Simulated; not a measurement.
# CoS2Pd, r2SCAN: a self-consistent calculation at fixed positions

Program: an electronic-structure code (development build), plane waves with its own PAW datasets. The cell is a known structure type with other elements put in, then strained and with its atoms displaced. It was generated, and needn't be a real material.

## Input

Lengths are in Å, energies in eV and positions fractional. Keys for the starting density, mixing and convergence are left out.

```yaml
crystal:
  lattice:
    - [4.15597, 0.003788, 0.002665]
    - [0.003788, 4.168564, 0.001796]
    - [0.002614, 0.001761, 4.088343]
  atoms:
    - { symbol: Co, position: [0.497177, 0.504076, 0.054736] }
    - { symbol: S, position: [0.997077, 0.494618, 0.508361] }
    - { symbol: S, position: [0.523541, 0.95765, 0.512342] }
    - { symbol: Pd, position: [0.011633, 0.949316, 0.023278] }
kpoints:
  mp_grid: { grid: [4, 4, 5], shift: [0.5, 0.5, 0.5] }
magnetization:
  spin_polarized: false
scf:
  occupations: { method: gaussian, width: 0.2222 }
  lower_state_search: "off"
hamiltonian:
  pseudopotentials: { kind: paw }
  xc: r2scan
basis:
  ecutwfc: 500
```

## Result

- Free energy: -13925.3412 eV per cell, -3481.3353 eV per atom (its zero depends on the PAW datasets)
- Energy extrapolated to zero smearing: -13925.2709 eV per cell
- Valence electrons: 47
- k-points at the start of the run: 40
- Spin: not polarised

Electrons near each atom are the smooth valence density's integral over a sphere (radii in Å: Co 1.39, S 1.32, Pd 1.40). The spheres may overlap, only waves up to 11 Å⁻¹ are summed, and the values aren't ionic charges.

| Atom | Electrons |
|---|---|
| Co 1 | 15.99 |
| S 2 | 5.02 |
| S 3 | 5.02 |
| Pd 4 | 17.03 |

Long-wave Fourier components of the smooth valence density, as its integral over the cell times exp(-iG·r), in electrons:

| h k l | d, Å | Re | Im |
|---|---|---|---|
| 0 1 0 | 4.169 | -0.95 | 5.72 |
| 1 0 0 | 4.156 | -0.10 | -0.67 |
| 0 0 1 | 4.088 | 19.8 | -6.39 |
| 1 1 0 | 2.946 | 18.7 | 2.26 |
| 1 -1 0 | 2.941 | 18.3 | -2.79 |
| 0 1 1 | 2.920 | -0.24 | 6.02 |
| 0 1 -1 | 2.918 | -1.42 | 0.67 |
| 1 0 1 | 2.916 | -0.63 | 1.05 |
| 1 0 -1 | 2.913 | -0.18 | -3.91 |
| 1 1 1 | 2.392 | 22.7 | -2.83 |
| 1 1 -1 | 2.388 | 22.0 | 7.68 |
| 1 -1 1 | 2.388 | 21.4 | -8.89 |
| 1 -1 -1 | 2.387 | 22.2 | 1.47 |
| 0 2 0 | 2.084 | 18.0 | 4.72 |

This state isn't known to be the ground state.
